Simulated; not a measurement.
# Pt4As8, PBE: a self-consistent calculation at fixed positions

Program: an electronic-structure code (development build), plane waves with its own PAW datasets. The cell is a slab in vacuum. It was generated, and needn't be a real material.

## Input

Lengths are in Å, energies in eV and positions fractional. Keys for the starting density, mixing and convergence are left out.

```yaml
crystal:
  lattice:
    - [5.867765, 0.0, 0.0]
    - [-0.050042, 6.026385, 0.0]
    - [0.0, 0.0, 22.98666744]
  atoms:
    - { symbol: Pt, position: [0.016243, 0.070011, 0.56150987] }
    - { symbol: Pt, position: [0.971317, 0.540493, 0.43378637] }
    - { symbol: Pt, position: [0.50548, 0.011335, 0.43617078] }
    - { symbol: Pt, position: [0.531513, 0.593191, 0.56333305] }
    - { symbol: As, position: [0.344168, 0.40911, 0.40599883] }
    - { symbol: As, position: [0.645023, 0.951483, 0.59400118] }
    - { symbol: As, position: [0.134617, 0.662898, 0.53486357] }
    - { symbol: As, position: [0.89058, 0.128887, 0.46305066] }
    - { symbol: As, position: [0.61258, 0.655227, 0.46637096] }
    - { symbol: As, position: [0.386799, 0.155004, 0.54757808] }
    - { symbol: As, position: [0.928523, 0.492123, 0.59242176] }
    - { symbol: As, position: [0.114277, 0.904505, 0.40898365] }
kpoints:
  mp_grid: { grid: [3, 3, 1], shift: [0.5, 0.5, 0.0] }
magnetization:
  spin_polarized: false
scf:
  occupations: { method: fermi_dirac }
hamiltonian:
  pseudopotentials: { kind: paw }
  xc: pbe
basis:
  ecutwfc: 420
```

## Result

- Free energy: -88939.9457 eV per cell, -7411.6621 eV per atom (its zero depends on the PAW datasets)
- Energy extrapolated to zero smearing: -88939.8816 eV per cell
- Valence electrons: 192
- k-points at the start of the run: 5
- Spin: not polarised

Electrons near each atom are the smooth valence density's integral over a sphere (radii in Å: Pt 1.40, As 1.40). The spheres may overlap, only waves up to 11 Å⁻¹ are summed, and the values aren't ionic charges.

| Atom | Electrons |
|---|---|
| Pt 1 | 17.27 |
| Pt 2 | 17.22 |
| Pt 3 | 17.13 |
| Pt 4 | 17.23 |
| As 5 | 13.99 |
| As 6 | 14.42 |
| As 7 | 14.51 |
| As 8 | 14.39 |
| As 9 | 14.56 |
| As 10 | 14.38 |
| As 11 | 14.38 |
| As 12 | 14.29 |

Long-wave Fourier components of the smooth valence density, as its integral over the cell times exp(-iG·r), in electrons:

| h k l | d, Å | Re | Im |
|---|---|---|---|
| 0 0 1 | 22.987 | -173 | 0.63 |
| 0 0 2 | 11.493 | 122 | -1.16 |
| 0 0 3 | 7.662 | -55.5 | 1.53 |
| 0 1 0 | 6.026 | 3.06 | 10.2 |
| 1 0 0 | 5.868 | 5.29 | -0.20 |
| 0 1 1 | 5.829 | -3.61 | -8.83 |
| 0 1 -1 | 5.829 | -2.38 | -9.92 |
| 0 0 4 | 5.747 | -8.37 | -1.71 |
| 1 0 1 | 5.685 | -15.1 | -0.81 |
| 1 0 -1 | 5.685 | 6.05 | 0.58 |
| 0 1 2 | 5.337 | 3.45 | 6.51 |
| 0 1 -2 | 5.337 | 2.01 | 7.85 |
| 1 0 2 | 5.226 | 17.3 | 2.25 |
| 1 0 -2 | 5.226 | -12.5 | -0.37 |

This state isn't known to be the ground state.
